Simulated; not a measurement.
# Zn2AuCu, a composed functional: a self-consistent calculation at fixed positions

Program: an electronic-structure code (development build), plane waves with its own PAW datasets. The cell matches entry 1510118 of the Crystallography Open Database, at 1.035 times its volume per atom.

## Input

Lengths are in Å, energies in eV and positions fractional. Keys for the starting density, mixing and convergence are left out.

```yaml
crystal:
  lattice:
    - [0.0, 3.098875, 3.098875]
    - [3.098875, 0.0, 3.098875]
    - [3.098875, 3.098875, 0.0]
  atoms:
    - { symbol: Zn, position: [0.25, 0.25, 0.25] }
    - { symbol: Zn, position: [0.75, 0.75, 0.75] }
    - { symbol: Au, position: [0.0, 0.0, 0.0] }
    - { symbol: Cu, position: [0.5, 0.5, 0.5] }
kpoints:
  mp_grid: { grid: [5, 5, 5], shift: [0.0, 0.0, 0.0] }
magnetization:
  spin_polarized: false
scf:
  occupations: { method: fermi_dirac }
  lower_state_search: "off"
hamiltonian:
  pseudopotentials: { kind: paw }
  xc: { exchange: { pbe: 0.6, slater: 0.4 }, correlation: pbesol }
basis:
  ecutwfc: 420
```

## Result

- Free energy: -26169.1182 eV per cell, -6542.2796 eV per atom (its zero depends on the PAW datasets)
- Energy extrapolated to zero smearing: -26169.0977 eV per cell
- Valence electrons: 62
- k-points at the start of the run: 10
- Spin: not polarised

Electrons near each atom are the smooth valence density's integral over a sphere (radii in Å: Zn 1.40, Au 1.40, Cu 1.40). The spheres may overlap, only waves up to 11 Å⁻¹ are summed, and the values aren't ionic charges.

| Atom | Electrons |
|---|---|
| Zn 1 | 11.34 |
| Zn 2 | 11.34 |
| Au 3 | 17.89 |
| Cu 4 | 18.39 |

Long-wave Fourier components of the smooth valence density, as its integral over the cell times exp(-iG·r), in electrons:

| h k l | d, Å | Re | Im |
|---|---|---|---|
| 0 1 0 | 3.578 | -2.24 | 0.00 |
| 1 0 0 | 3.578 | -2.24 | 0.00 |
| 0 0 1 | 3.578 | -2.24 | 0.00 |
| 1 1 1 | 3.578 | -2.24 | 0.00 |
| 0 1 1 | 3.099 | 9.65 | 0.00 |
| 1 0 1 | 3.099 | 9.65 | 0.00 |
| 1 1 0 | 3.099 | 9.65 | 0.00 |
| 0 1 -1 | 2.191 | 33.9 | 0.00 |
| 1 0 -1 | 2.191 | 33.9 | 0.00 |
| 1 1 2 | 2.191 | 33.9 | 0.00 |
| 1 2 1 | 2.191 | 33.9 | 0.00 |
| 1 -1 0 | 2.191 | 33.9 | 0.00 |
| 2 1 1 | 2.191 | 33.9 | 0.00 |
| 0 2 1 | 1.869 | -4.55 | 0.00 |

This state isn't known to be the ground state.
